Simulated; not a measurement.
# Zn2P, r2SCAN: a self-consistent calculation at fixed positions

Program: an electronic-structure code (development build), plane waves with its own PAW datasets. The cell is a known structure type with other elements put in, then strained and with its atoms displaced. It was generated, and needn't be a real material.

## Input

Lengths are in Å, energies in eV and positions fractional. Keys for the starting density, mixing and convergence are left out.

```yaml
crystal:
  lattice:
    - [-0.08261, 3.135946, 3.062962]
    - [3.218411, -0.094159, 3.07451]
    - [3.163885, 3.092969, -0.039633]
  atoms:
    - { symbol: Zn, position: [0.25362, 0.231737, 0.215631] }
    - { symbol: Zn, position: [0.791807, 0.776659, 0.733439] }
    - { symbol: P, position: [0.987512, 0.99146, 0.98489] }
kpoints:
  mp_grid: { grid: [5, 5, 5], shift: [0.5, 0.5, 0.5] }
magnetization:
  spin_polarized: false
scf:
  occupations: { method: fermi_dirac }
  lower_state_search: "off"
hamiltonian:
  pseudopotentials: { kind: paw }
  xc: r2scan
basis:
  ecutwfc: 500
```

## Result

- Free energy: -7409.7341 eV per cell, -2469.9114 eV per atom (its zero depends on the PAW datasets)
- Energy extrapolated to zero smearing: -7409.7079 eV per cell
- Valence electrons: 29
- k-points at the start of the run: 63
- Spin: not polarised

Electrons near each atom are the smooth valence density's integral over a sphere (radii in Å: Zn 1.40, P 1.39). The spheres may overlap, only waves up to 11 Å⁻¹ are summed, and the values aren't ionic charges.

| Atom | Electrons |
|---|---|
| Zn 1 | 10.99 |
| Zn 2 | 11.07 |
| P 3 | 4.35 |

Long-wave Fourier components of the smooth valence density, as its integral over the cell times exp(-iG·r), in electrons:

| h k l | d, Å | Re | Im |
|---|---|---|---|
| 0 1 0 | 3.708 | 5.20 | 0.07 |
| 1 0 0 | 3.688 | 4.77 | -0.10 |
| 0 0 1 | 3.627 | 3.50 | 0.40 |
| 1 1 1 | 3.566 | -3.32 | 0.63 |
| 0 1 1 | 3.230 | -15.0 | -1.98 |
| 1 0 1 | 3.159 | -15.1 | 0.05 |
| 1 1 0 | 3.088 | -14.4 | 3.03 |
| 1 -1 0 | 2.309 | 15.0 | -1.65 |
| 1 0 -1 | 2.243 | 14.0 | -4.19 |
| 0 1 -1 | 2.227 | 14.2 | -2.60 |
| 1 2 1 | 2.222 | 13.0 | -0.29 |
| 1 1 2 | 2.212 | 13.3 | 2.12 |
| 2 1 1 | 2.190 | 12.8 | -1.75 |
| 1 -1 -1 | 1.961 | 1.11 | -0.30 |

This state isn't known to be the ground state.
